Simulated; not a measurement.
# Dy2F2Cl2, PBE +U: a self-consistent calculation at fixed positions

Program: an electronic-structure code (development build), plane waves with its own PAW datasets. The cell is a known structure type with other elements put in, at an estimated volume. It was generated, and needn't be a real material.

## Input

Lengths are in Å, energies in eV and positions fractional. Keys for the starting density, mixing and convergence are left out.

```yaml
crystal:
  lattice:
    - [4.08104, 0.0, 0.0]
    - [0.0, 4.08104, 0.0]
    - [0.0, 0.0, 6.860499]
  atoms:
    - { symbol: Dy, position: [0.0, 0.5, 0.18], spin: 5.0 }
    - { symbol: Dy, position: [0.5, 0.0, 0.82], spin: -5.0 }
    - { symbol: F, position: [0.0, 0.0, 0.0] }
    - { symbol: F, position: [0.5, 0.5, 0.0] }
    - { symbol: Cl, position: [0.0, 0.5, 0.64] }
    - { symbol: Cl, position: [0.5, 0.0, 0.36] }
kpoints:
  mp_grid: { grid: [5, 5, 3], shift: [0.0, 0.0, 0.0] }
magnetization:
  spin_polarized: true
scf:
  occupations: { method: gaussian, width: 0.0791 }
hamiltonian:
  pseudopotentials: { kind: paw }
  xc: pbe
  hubbard:
    projectors: all-electron-ortho-atomic
    sites:
      - { species: Dy, l: f, u_eff: 3.74 }
      - { species: Cl, l: p, u_eff: 0.0 }
    v: [{ species: [Dy, Cl], l: [f, p], v: 1.01, r_cut: 3.767 }]
basis:
  ecutwfc: 420
```

## Result

- Free energy: -24997.7049 eV per cell, -4166.2842 eV per atom (its zero depends on the PAW datasets)
- Energy extrapolated to zero smearing: -24997.7049 eV per cell
- Valence electrons: 68
- k-points at the start of the run: 38 (the crystal's symmetry wasn't imposed)
- Spin: collinear
- Total spin moment of the cell: about 0.0 μB

Electrons near each atom are the smooth valence density's integral over a sphere (radii in Å: Dy 1.40, F 0.96, Cl 1.28). The spheres may overlap, only waves up to 11 Å⁻¹ are summed, and the values aren't ionic charges. The spin moments are the program's own, from other spheres that don't overlap.

| Atom | Electrons | Spin moment, μB |
|---|---|---|
| Dy 1 | 17.94 | 3.93 |
| Dy 2 | 17.94 | -3.93 |
| F 3 | 6.75 | 0.00 |
| F 4 | 6.75 | 0.00 |
| Cl 5 | 6.24 | 0.00 |
| Cl 6 | 6.24 | 0.00 |

Long-wave Fourier components of the smooth valence density, as its integral over the cell times exp(-iG·r), in electrons:

| h k l | d, Å | Re | Im |
|---|---|---|---|
| 0 0 1 | 6.861 | 20.7 | 0.00 |
| 0 1 1 | 3.507 | 0.00 | 18.9 |
| 0 1 -1 | 3.507 | 0.00 | -18.9 |
| 1 0 1 | 3.507 | 0.00 | -18.9 |
| 1 0 -1 | 3.507 | 0.00 | 18.9 |
| 0 0 2 | 3.430 | -7.67 | 0.00 |
| 1 1 0 | 2.886 | -20.9 | 0.00 |
| 1 -1 0 | 2.886 | -20.9 | 0.00 |
| 1 1 1 | 2.660 | 3.93 | 0.00 |
| 1 1 -1 | 2.660 | 3.93 | 0.00 |
| 1 -1 1 | 2.660 | 3.94 | 0.00 |
| 1 -1 -1 | 2.660 | 3.94 | 0.00 |
| 0 1 2 | 2.626 | 0.00 | 23.6 |
| 0 1 -2 | 2.626 | 0.00 | -23.6 |

This state isn't known to be the ground state. An open f shell has many self-consistent states, and a run often ends in a higher one.
